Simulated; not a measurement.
# Li4In4S8, PBE: a self-consistent calculation at fixed positions

Program: an electronic-structure code (development build), plane waves with its own PAW datasets. The cell is strained, with displaced atoms. It was generated, and needn't be a real material.

## Input

Lengths are in Å, energies in eV and positions fractional. Keys for the starting density, mixing and convergence are left out.

```yaml
crystal:
  lattice:
    - [6.427499, -0.027628, -0.0733]
    - [-0.029391, 6.687101, 0.01419]
    - [-0.091144, 0.016586, 7.952746]
  atoms:
    - { symbol: Li, position: [0.586152, 0.089577, 0.373669] }
    - { symbol: Li, position: [0.571387, 0.577296, 0.094011] }
    - { symbol: Li, position: [0.059944, 0.884708, 0.6233] }
    - { symbol: Li, position: [0.079118, 0.422808, 0.885959] }
    - { symbol: In, position: [0.046651, 0.432418, 0.351063] }
    - { symbol: In, position: [0.060061, 0.896967, 0.124207] }
    - { symbol: In, position: [0.557728, 0.577515, 0.618082] }
    - { symbol: In, position: [0.566546, 0.070946, 0.889593] }
    - { symbol: S, position: [0.186596, 0.574064, 0.120707] }
    - { symbol: S, position: [0.200209, 0.102659, 0.376957] }
    - { symbol: S, position: [0.698981, 0.439052, 0.880739] }
    - { symbol: S, position: [0.679763, 0.903147, 0.621468] }
    - { symbol: S, position: [0.691612, 0.428601, 0.367087] }
    - { symbol: S, position: [0.678479, 0.893522, 0.137694] }
    - { symbol: S, position: [0.16645, 0.619606, 0.616404] }
    - { symbol: S, position: [0.193754, 0.07293, 0.869953] }
kpoints:
  mp_grid: { grid: [3, 3, 3], shift: [0.5, 0.0, 0.5] }
magnetization:
  spin_polarized: false
scf:
  occupations: { method: cold, width: 0.0228 }
  lower_state_search: "off"
hamiltonian:
  pseudopotentials: { kind: paw }
  xc: pbe
basis:
  ecutwfc: 420
```

## Result

- Free energy: -30439.5297 eV per cell, -1902.4706 eV per atom (its zero depends on the PAW datasets)
- Energy extrapolated to zero smearing: -30439.5297 eV per cell
- Valence electrons: 112
- k-points at the start of the run: 14
- Spin: not polarised

Electrons near each atom are the smooth valence density's integral over a sphere (radii in Å: Li 1.40, In 1.40, S 1.32). The spheres may overlap, only waves up to 11 Å⁻¹ are summed, and the values aren't ionic charges.

| Atom | Electrons |
|---|---|
| Li 1 | 2.95 |
| Li 2 | 3.26 |
| Li 3 | 3.43 |
| Li 4 | 2.95 |
| In 5 | 11.78 |
| In 6 | 11.59 |
| In 7 | 11.65 |
| In 8 | 11.54 |
| S 9 | 5.59 |
| S 10 | 5.34 |
| S 11 | 5.40 |
| S 12 | 5.45 |
| S 13 | 5.51 |
| S 14 | 5.44 |
| S 15 | 5.43 |
| S 16 | 5.40 |

Long-wave Fourier components of the smooth valence density, as the integral over the cell of the density times exp(-iG·r), in electrons:

| h k l | d, Å | Re | Im |
|---|---|---|---|
| 0 0 1 | 7.951 | 1.78 | -2.64 |
| 0 1 0 | 6.687 | -2.27 | 5.35 |
| 1 0 0 | 6.426 | 0.63 | 1.42 |
| 0 1 1 | 5.128 | 17.0 | 1.78 |
| 0 1 -1 | 5.107 | 19.5 | -2.65 |
| 1 0 -1 | 5.055 | 7.34 | 20.1 |
| 1 0 1 | 4.943 | -6.80 | -21.0 |
| 1 -1 0 | 4.654 | -2.35 | -2.69 |
| 1 1 0 | 4.614 | -2.29 | 0.29 |
| 1 -1 -1 | 4.051 | -4.39 | -9.24 |
| 1 1 -1 | 4.014 | 0.31 | 6.66 |
| 1 -1 1 | 3.983 | -3.79 | -5.29 |
| 0 0 2 | 3.976 | 0.90 | -0.41 |
| 1 1 1 | 3.967 | 2.71 | 11.2 |

This state isn't known to be the ground state.
